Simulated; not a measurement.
# Ni6I2, r2SCAN with spin-orbit coupling: a self-consistent calculation at fixed positions

Program: an electronic-structure code (development build), plane waves with its own PAW datasets. The cell is a known structure type with other elements put in, at an estimated volume. It was generated, and needn't be a real material.

## Input

Lengths are in Å, energies in eV and positions fractional. Keys for the starting density, mixing and convergence are left out.

```yaml
crystal:
  lattice:
    - [0.0, 0.0, 6.483736]
    - [5.220704, -3.696867, 3.241868]
    - [5.220704, 3.696867, -3.241868]
  atoms:
    - { symbol: Ni, position: [0.5, 0.0, 0.5] }
    - { symbol: Ni, position: [0.0, 0.0, 0.5] }
    - { symbol: Ni, position: [0.5, 0.5, 0.0] }
    - { symbol: Ni, position: [0.0, 0.5, 0.0] }
    - { symbol: I, position: [0.5, 0.0, 0.0] }
    - { symbol: Ni, position: [0.5, 0.5, 0.5] }
    - { symbol: Ni, position: [0.0, 0.5, 0.5] }
    - { symbol: I, position: [0.0, 0.0, 0.0] }
kpoints:
  mp_grid: { grid: [4, 3, 3], shift: [0.5, 0.0, 0.0] }
magnetization:
  noncollinear: true
  spin_orbit: true
scf:
  occupations: { method: fermi_dirac }
hamiltonian:
  pseudopotentials: { kind: paw_fr }
  xc: r2scan
basis:
  ecutwfc: 500
```

## Result

- Free energy: -50075.1804 eV per cell, -6259.3976 eV per atom (its zero depends on the PAW datasets)
- Energy extrapolated to zero smearing: -50074.6449 eV per cell
- Valence electrons: 142
- k-points at the start of the run: 12
- Spin: spinor wavefunctions, with every site's spin moment under 0.01 μB

Electrons near each atom are the smooth valence density's integral over a sphere (radii in Å: Ni 1.38, I 1.40). The spheres may overlap, only waves up to 11 Å⁻¹ are summed, and the values aren't ionic charges.

| Atom | Electrons |
|---|---|
| Ni 1 | 16.81 |
| Ni 2 | 16.81 |
| Ni 3 | 16.81 |
| Ni 4 | 16.81 |
| I 5 | 14.95 |
| Ni 6 | 16.79 |
| Ni 7 | 16.79 |
| I 8 | 14.95 |

Long-wave Fourier components of the smooth valence density, as its integral over the cell times exp(-iG·r), in electrons:

| h k l | d, Å | Re | Im |
|---|---|---|---|
| 0 1 0 | 6.034 | -4.00 | 0.00 |
| 0 0 1 | 6.034 | -4.00 | 0.00 |
| 0 1 1 | 5.221 | -4.44 | 0.00 |
| 0 1 -1 | 3.697 | -5.93 | 0.00 |
| 2 1 -1 | 3.242 | -6.49 | 0.00 |
| 0 1 2 | 3.149 | -6.69 | 0.00 |
| 0 2 1 | 3.149 | -6.69 | 0.00 |
| 0 2 0 | 3.017 | 102 | 0.00 |
| 0 0 2 | 3.017 | 102 | 0.00 |
| 2 0 -1 | 2.856 | -7.12 | 0.00 |
| 2 1 0 | 2.856 | -7.12 | 0.00 |
| 2 1 -2 | 2.856 | -7.11 | 0.00 |
| 2 2 -1 | 2.856 | -7.11 | 0.00 |
| 2 0 -2 | 2.754 | 96.7 | 0.00 |

A later search on this cell and these settings reached a state 346 meV per atom lower, so the state above isn't the ground state.
